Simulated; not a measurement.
# CdGd, PBE: a self-consistent calculation at fixed positions

Program: an electronic-structure code (development build), plane waves with its own PAW datasets. The cell is a known structure type with other elements put in, at an estimated volume. It was generated, and needn't be a real material.

## Input

Lengths are in Å, energies in eV and positions fractional. Keys for the starting density, mixing and convergence are left out.

```yaml
crystal:
  lattice:
    - [3.83624, 0.0, 0.0]
    - [0.0, 3.83624, 0.0]
    - [0.0, 0.0, 3.83624]
  atoms:
    - { symbol: Cd, position: [0.0, 0.0, 0.0] }
    - { symbol: Gd, position: [0.5, 0.5, 0.5] }
kpoints:
  mp_grid: { grid: [5, 5, 5], shift: [0.0, 0.0, 0.0] }
magnetization:
  spin_polarized: false
scf:
  occupations: { method: fermi_dirac }
  lower_state_search: "off"
hamiltonian:
  pseudopotentials: { kind: paw }
  xc: pbe
basis:
  ecutwfc: 420
```

## Result

- Free energy: -17580.4760 eV per cell, -8790.2380 eV per atom (its zero depends on the PAW datasets)
- Energy extrapolated to zero smearing: -17580.0452 eV per cell
- Valence electrons: 38
- k-points at the start of the run: 10
- Spin: not polarised

Electrons near each atom are the smooth valence density's integral over a sphere (radii in Å: Cd 1.40, Gd 1.40). The spheres may overlap, only waves up to 11 Å⁻¹ are summed, and the values aren't ionic charges.

| Atom | Electrons |
|---|---|
| Cd 1 | 18.79 |
| Gd 2 | 15.80 |

Long-wave Fourier components of the smooth valence density, as its integral over the cell times exp(-iG·r), in electrons:

| h k l | d, Å | Re | Im |
|---|---|---|---|
| 0 0 1 | 3.836 | 2.96 | 0.00 |
| 0 1 0 | 3.836 | 2.96 | 0.00 |
| 1 0 0 | 3.836 | 2.96 | 0.00 |
| 0 1 1 | 2.713 | 22.1 | 0.00 |
| 0 1 -1 | 2.713 | 22.1 | 0.00 |
| 1 0 1 | 2.713 | 22.1 | 0.00 |
| 1 0 -1 | 2.713 | 22.1 | 0.00 |
| 1 1 0 | 2.713 | 22.1 | 0.00 |
| 1 -1 0 | 2.713 | 22.1 | 0.00 |
| 1 1 1 | 2.215 | 2.51 | 0.00 |
| 1 1 -1 | 2.215 | 2.51 | 0.00 |
| 1 -1 1 | 2.215 | 2.51 | 0.00 |
| 1 -1 -1 | 2.215 | 2.51 | 0.00 |
| 0 0 2 | 1.918 | 15.0 | 0.00 |

This state isn't known to be the ground state.
